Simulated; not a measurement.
# AuSi3, r2SCAN: a self-consistent calculation at fixed positions

Program: an electronic-structure code (development build), plane waves with its own PAW datasets. The cell is a crystal's, with a point defect. It was generated, and needn't be a real material.

## Input

Lengths are in Å, energies in eV and positions fractional. Keys for the starting density, mixing and convergence are left out.

```yaml
crystal:
  lattice:
    - [3.926727, 0.002986, 0.012741]
    - [0.002986, 3.929317, -0.013494]
    - [0.012741, -0.013494, 3.958621]
  atoms:
    - { symbol: Au, position: [0.001988, 0.956929, 0.023274] }
    - { symbol: Si, position: [0.941034, 0.525339, 0.513621] }
    - { symbol: Si, position: [0.482283, 0.928345, 0.491032] }
    - { symbol: Si, position: [0.499338, 0.50493, 0.05996] }
kpoints:
  mp_grid: { grid: [5, 5, 5], shift: [0.5, 0.0, 0.0] }
magnetization:
  spin_polarized: false
scf:
  occupations: { method: fermi_dirac }
  lower_state_search: "off"
hamiltonian:
  pseudopotentials: { kind: paw }
  xc: r2scan
basis:
  ecutwfc: 500
```

## Result

- Free energy: -15077.6117 eV per cell, -3769.4029 eV per atom (its zero depends on the PAW datasets)
- Energy extrapolated to zero smearing: -15077.5830 eV per cell
- Valence electrons: 31
- k-points at the start of the run: 63
- Spin: not polarised

Electrons near each atom are the smooth valence density's integral over a sphere (radii in Å: Au 1.40, Si 1.40). The spheres may overlap, only waves up to 11 Å⁻¹ are summed, and the values aren't ionic charges.

| Atom | Electrons |
|---|---|
| Au 1 | 18.09 |
| Si 2 | 3.44 |
| Si 3 | 3.47 |
| Si 4 | 3.43 |

Long-wave Fourier components of the smooth valence density, as its integral over the cell times exp(-iG·r), in electrons:

| h k l | d, Å | Re | Im |
|---|---|---|---|
| 0 0 1 | 3.958 | 12.0 | -2.71 |
| 0 1 0 | 3.929 | 11.6 | 4.95 |
| 1 0 0 | 3.927 | 12.1 | 0.30 |
| 0 1 -1 | 2.798 | 9.33 | 3.78 |
| 1 0 1 | 2.797 | 10.1 | -1.53 |
| 1 1 0 | 2.780 | 9.90 | 2.15 |
| 0 1 1 | 2.779 | 10.2 | 1.09 |
| 1 0 -1 | 2.779 | 10.2 | 0.82 |
| 1 -1 0 | 2.775 | 9.86 | -3.15 |
| 1 -1 1 | 2.283 | 8.55 | -3.70 |
| 1 1 -1 | 2.275 | 8.65 | 3.73 |
| 1 1 1 | 2.275 | 9.19 | 1.05 |
| 1 -1 -1 | 2.263 | 9.02 | -1.06 |
| 0 0 2 | 1.979 | 6.55 | -1.96 |

This state isn't known to be the ground state.
